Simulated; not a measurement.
# La3Sn7Co2, PBEsol with spin-orbit coupling: a self-consistent calculation at fixed positions

Program: an electronic-structure code (development build), plane waves with its own PAW datasets. The cell matches entry 1524263 of the Crystallography Open Database, at 0.974 times its volume per atom.

## Input

Lengths are in Å, energies in eV and positions fractional. Keys for the starting density, mixing and convergence are left out.

```yaml
crystal:
  lattice:
    - [4.549515, 0.0, 0.0]
    - [2.274757, -13.678279, 0.0]
    - [0.0, 0.0, -4.559426]
  atoms:
    - { symbol: La, position: [0.1845, 0.631, 0.0] }
    - { symbol: La, position: [0.8155, 0.369, 0.0] }
    - { symbol: Sn, position: [0.0907, 0.8186, 0.5] }
    - { symbol: Sn, position: [0.9093, 0.1814, 0.5] }
    - { symbol: La, position: [0.5, 0.0, 0.5] }
    - { symbol: Sn, position: [0.0, 0.0, 0.0] }
    - { symbol: Sn, position: [0.2822, 0.4356, 0.5] }
    - { symbol: Sn, position: [0.7178, 0.5644, 0.5] }
    - { symbol: Sn, position: [0.4095, 0.181, 0.0] }
    - { symbol: Sn, position: [0.5905, 0.819, 0.0] }
    - { symbol: Co, position: [0.3717, 0.2566, 0.5] }
    - { symbol: Co, position: [0.6283, 0.7434, 0.5] }
kpoints:
  mp_grid: { grid: [4, 2, 4], shift: [0.0, 0.0, 0.0] }
magnetization:
  noncollinear: true
  spin_orbit: true
scf:
  occupations: { method: cold, width: 0.1166 }
hamiltonian:
  pseudopotentials: { kind: paw_fr }
  xc: pbesol
basis:
  ecutwfc: 420
```

## Result

- Free energy: -70356.6962 eV per cell, -5863.0580 eV per atom (its zero depends on the PAW datasets)
- Energy extrapolated to zero smearing: -70356.6999 eV per cell
- Valence electrons: 165
- k-points at the start of the run: 18
- Spin: spinor wavefunctions, with every site's spin moment under 0.01 μB

Electrons near each atom are the smooth valence density's integral over a sphere (radii in Å: La 1.40, Sn 1.40, Co 1.39). The spheres may overlap, only waves up to 11 Å⁻¹ are summed, and the values aren't ionic charges.

| Atom | Electrons |
|---|---|
| La 1 | 8.18 |
| La 2 | 8.18 |
| Sn 3 | 12.41 |
| Sn 4 | 12.41 |
| La 5 | 8.29 |
| Sn 6 | 12.26 |
| Sn 7 | 12.43 |
| Sn 8 | 12.43 |
| Sn 9 | 12.41 |
| Sn 10 | 12.41 |
| Co 11 | 16.95 |
| Co 12 | 16.95 |

Long-wave Fourier components of the smooth valence density, as its integral over the cell times exp(-iG·r), in electrons:

| h k l | d, Å | Re | Im |
|---|---|---|---|
| 0 1 0 | 13.678 | 6.23 | 0.00 |
| 0 2 0 | 6.839 | -27.0 | 0.00 |
| 0 3 0 | 4.559 | -17.0 | 0.00 |
| 0 0 1 | 4.559 | -33.8 | 0.00 |
| 1 1 0 | 4.488 | -15.5 | 0.00 |
| 1 0 0 | 4.488 | -15.5 | 0.00 |
| 0 1 1 | 4.325 | 15.7 | 0.00 |
| 0 1 -1 | 4.325 | 15.7 | 0.00 |
| 1 2 0 | 4.071 | 25.8 | 0.00 |
| 1 -1 0 | 4.071 | 25.8 | 0.00 |
| 0 2 1 | 3.794 | 18.0 | 0.00 |
| 0 2 -1 | 3.794 | 18.0 | 0.00 |
| 1 -2 0 | 3.498 | 14.5 | 0.00 |
| 1 3 0 | 3.498 | 14.5 | 0.00 |

This state isn't known to be the ground state.
